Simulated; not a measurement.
# Gd2Ru4Si2C2, a composed functional: a self-consistent calculation at fixed positions

Program: an electronic-structure code (development build), plane waves with its own PAW datasets. The cell is disordered. It was generated, and needn't be a real material.

## Input

Lengths are in Å, energies in eV and positions fractional. Keys for the starting density, mixing and convergence are left out.

```yaml
crystal:
  lattice:
    - [6.390947, 0.124218, 0.637223]
    - [0.160156, 4.899922, -0.60032]
    - [-0.294325, -0.061779, 5.068006]
  atoms:
    - { symbol: Gd, position: [0.166414, 0.019737, 0.315208] }
    - { symbol: Gd, position: [0.846449, 0.40489, 0.784846] }
    - { symbol: Ru, position: [0.961996, 0.534483, 0.294968] }
    - { symbol: Ru, position: [0.531005, 0.680918, 0.126993] }
    - { symbol: Ru, position: [0.635783, 0.007548, 0.500294] }
    - { symbol: Ru, position: [0.269605, 0.384054, 0.892305] }
    - { symbol: Si, position: [0.372951, 0.733233, 0.641545] }
    - { symbol: Si, position: [0.558221, 0.102068, 0.969534] }
    - { symbol: C, position: [0.926484, 0.846951, 0.642225] }
    - { symbol: C, position: [0.444591, 0.329812, 0.29846] }
kpoints:
  mp_grid: { grid: [3, 4, 4], shift: [0.0, 0.5, 0.5] }
magnetization:
  spin_polarized: false
scf:
  occupations: { method: fermi_dirac }
  lower_state_search: "off"
hamiltonian:
  pseudopotentials: { kind: paw }
  xc: { exchange: { rpbe: 0.23, pbe: 0.77 }, correlation: pbe }
basis:
  ecutwfc: 420
```

## Result

- Free energy: -43947.0134 eV per cell, -4394.7013 eV per atom (its zero depends on the PAW datasets)
- Energy extrapolated to zero smearing: -43946.2880 eV per cell
- Valence electrons: 116
- k-points at the start of the run: 24
- Spin: not polarised

Electrons near each atom are the smooth valence density's integral over a sphere (radii in Å: Gd 1.40, Ru 1.40, Si 1.40, C 1.06). The spheres may overlap, only waves up to 11 Å⁻¹ are summed, and the values aren't ionic charges.

| Atom | Electrons |
|---|---|
| Gd 1 | 16.14 |
| Gd 2 | 16.24 |
| Ru 3 | 15.16 |
| Ru 4 | 15.52 |
| Ru 5 | 15.42 |
| Ru 6 | 15.31 |
| Si 7 | 3.54 |
| Si 8 | 4.10 |
| C 9 | 3.53 |
| C 10 | 3.65 |

Long-wave Fourier components of the smooth valence density, as the integral over the cell of the density times exp(-iG·r), in electrons:

| h k l | d, Å | Re | Im |
|---|---|---|---|
| 1 0 0 | 6.412 | 0.48 | 1.30 |
| 0 0 1 | 5.025 | -2.14 | -11.1 |
| 0 1 0 | 4.889 | -10.6 | -3.60 |
| 1 0 1 | 4.048 | -17.6 | -8.65 |
| 1 1 0 | 3.976 | -17.0 | -11.2 |
| 1 0 -1 | 3.868 | 2.53 | -10.2 |
| 1 -1 0 | 3.805 | -5.32 | 3.29 |
| 0 1 -1 | 3.772 | -39.5 | 7.25 |
| 0 1 1 | 3.286 | -9.10 | -11.0 |
| 1 -1 1 | 3.251 | 4.14 | -0.04 |
| 1 1 -1 | 3.251 | 13.5 | -8.39 |
| 2 0 0 | 3.206 | 2.15 | -2.02 |
| 1 1 1 | 3.000 | -6.99 | -6.14 |
| 1 -1 -1 | 2.854 | 18.5 | 14.3 |

This state isn't known to be the ground state. Spin polarisation was switched off, and a magnetic state may lie much lower.
